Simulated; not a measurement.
# Lu2P2O8, r2SCAN: a self-consistent calculation at fixed positions

Program: an electronic-structure code (development build), plane waves with its own PAW datasets. The cell is a known structure type with other elements put in, at an estimated volume. It was generated, and needn't be a real material.

## Input

Lengths are in Å, energies in eV and positions fractional. Keys for the starting density, mixing and convergence are left out.

```yaml
crystal:
  lattice:
    - [-3.377025, 3.377025, 2.953112]
    - [3.377025, -3.377025, 2.953112]
    - [3.377025, 3.377025, -2.953112]
  atoms:
    - { symbol: Lu, position: [0.875, 0.125, 0.75] }
    - { symbol: Lu, position: [0.125, 0.875, 0.25] }
    - { symbol: P, position: [0.625, 0.375, 0.25] }
    - { symbol: P, position: [0.375, 0.625, 0.75] }
    - { symbol: O, position: [0.2922, 0.2162, 0.076] }
    - { symbol: O, position: [0.2162, 0.6402, 0.924] }
    - { symbol: O, position: [0.6402, 0.2162, 0.424] }
    - { symbol: O, position: [0.2162, 0.2922, 0.576] }
    - { symbol: O, position: [0.7078, 0.7838, 0.924] }
    - { symbol: O, position: [0.7838, 0.7078, 0.424] }
    - { symbol: O, position: [0.3598, 0.7838, 0.576] }
    - { symbol: O, position: [0.7838, 0.3598, 0.076] }
kpoints:
  mp_grid: { grid: [4, 4, 4], shift: [0.5, 0.5, 0.5] }
magnetization:
  spin_polarized: false
scf:
  occupations: { method: gaussian, width: 0.0134 }
  lower_state_search: "off"
hamiltonian:
  pseudopotentials: { kind: paw }
  xc: r2scan
basis:
  ecutwfc: 500
```

## Result

- Free energy: -35572.4825 eV per cell, -2964.3735 eV per atom (its zero depends on the PAW datasets)
- Energy extrapolated to zero smearing: -35572.4825 eV per cell
- Valence electrons: 108
- k-points at the start of the run: 11
- Spin: not polarised

Electrons near each atom are the smooth valence density's integral over a sphere (radii in Å: Lu 1.40, P 1.39, O 0.95). The spheres may overlap, only waves up to 11 Å⁻¹ are summed, and the values aren't ionic charges.

| Atom | Electrons |
|---|---|
| Lu 1 | 22.97 |
| Lu 2 | 22.97 |
| P 3 | 10.60 |
| P 4 | 10.60 |
| O 5 | 6.02 |
| O 6 | 6.02 |
| O 7 | 6.02 |
| O 8 | 6.02 |
| O 9 | 6.02 |
| O 10 | 6.02 |
| O 11 | 6.02 |
| O 12 | 6.02 |

Long-wave Fourier components of the smooth valence density, as its integral over the cell times exp(-iG·r), in electrons:

| h k l | d, Å | Re | Im |
|---|---|---|---|
| 0 1 0 | 4.446 | 19.8 | 0.00 |
| 0 1 -1 | 4.446 | -19.8 | 0.00 |
| 1 0 0 | 4.446 | 19.8 | 0.00 |
| 1 0 -1 | 4.446 | 19.8 | 0.00 |
| 1 -1 1 | 3.377 | -48.5 | 0.00 |
| 1 -1 -1 | 3.377 | 48.5 | 0.00 |
| 0 1 1 | 2.689 | 11.5 | 0.00 |
| 0 1 -2 | 2.689 | -11.5 | 0.00 |
| 1 0 1 | 2.689 | -11.5 | 0.00 |
| 1 0 -2 | 2.689 | -11.5 | 0.00 |
| 1 -2 0 | 2.689 | -11.5 | 0.00 |
| 1 -2 1 | 2.689 | -11.5 | 0.00 |
| 2 -1 0 | 2.689 | -11.5 | 0.00 |
| 2 -1 -1 | 2.689 | 11.5 | 0.00 |

This state isn't known to be the ground state.
